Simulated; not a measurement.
# Au2Nb2Sb2, LDA: a self-consistent calculation at fixed positions

Program: an electronic-structure code (development build), plane waves with its own PAW datasets. The cell is a known structure type with other elements put in, at an estimated volume. It was generated, and needn't be a real material.

## Input

Lengths are in Å, energies in eV and positions fractional. Keys for the starting density, mixing and convergence are left out.

```yaml
crystal:
  lattice:
    - [4.360832, 0.0, 0.0]
    - [-2.180416, 3.776594, 0.0]
    - [0.0, 0.0, 8.543408]
  atoms:
    - { symbol: Au, position: [0.0, 0.0, 0.0] }
    - { symbol: Au, position: [0.0, 0.0, 0.5] }
    - { symbol: Nb, position: [0.3333, 0.6667, 0.25] }
    - { symbol: Nb, position: [0.6666, 0.3333, 0.75] }
    - { symbol: Sb, position: [0.3333, 0.6667, 0.75] }
    - { symbol: Sb, position: [0.6666, 0.3333, 0.25] }
kpoints:
  mp_grid: { grid: [5, 5, 2], shift: [0.0, 0.0, 0.5] }
magnetization:
  spin_polarized: false
scf:
  occupations: { method: fermi_dirac }
  lower_state_search: "off"
hamiltonian:
  pseudopotentials: { kind: paw }
  xc: lda
basis:
  ecutwfc: 420
```

## Result

- Free energy: -47281.7394 eV per cell, -7880.2899 eV per atom (its zero depends on the PAW datasets)
- Energy extrapolated to zero smearing: -47281.6691 eV per cell
- Valence electrons: 94
- k-points at the start of the run: 9
- Spin: not polarised

Electrons near each atom are the smooth valence density's integral over a sphere (radii in Å: Au 1.40, Nb 1.40, Sb 1.40). The spheres may overlap, only waves up to 11 Å⁻¹ are summed, and the values aren't ionic charges.

| Atom | Electrons |
|---|---|
| Au 1 | 17.67 |
| Au 2 | 17.67 |
| Nb 3 | 11.49 |
| Nb 4 | 11.49 |
| Sb 5 | 13.52 |
| Sb 6 | 13.52 |

Long-wave Fourier components of the smooth valence density, as its integral over the cell times exp(-iG·r), in electrons:

| h k l | d, Å | Re | Im |
|---|---|---|---|
| 0 0 2 | 4.272 | -11.3 | 0.00 |
| 0 1 0 | 3.777 | 8.87 | 0.00 |
| 1 0 0 | 3.777 | 8.85 | -0.01 |
| 1 -1 0 | 3.777 | 8.85 | -0.01 |
| 0 1 1 | 3.454 | -3.68 | 0.00 |
| 0 1 -1 | 3.454 | 3.68 | 0.00 |
| 1 0 1 | 3.454 | 3.68 | 0.00 |
| 1 0 -1 | 3.454 | -3.68 | 0.00 |
| 1 -1 1 | 3.454 | -3.68 | 0.00 |
| 1 -1 -1 | 3.454 | 3.68 | 0.00 |
| 0 1 2 | 2.829 | 37.0 | 0.00 |
| 0 1 -2 | 2.829 | 37.0 | 0.00 |
| 1 0 2 | 2.829 | 37.0 | 0.00 |
| 1 0 -2 | 2.829 | 37.0 | 0.00 |

This state isn't known to be the ground state.
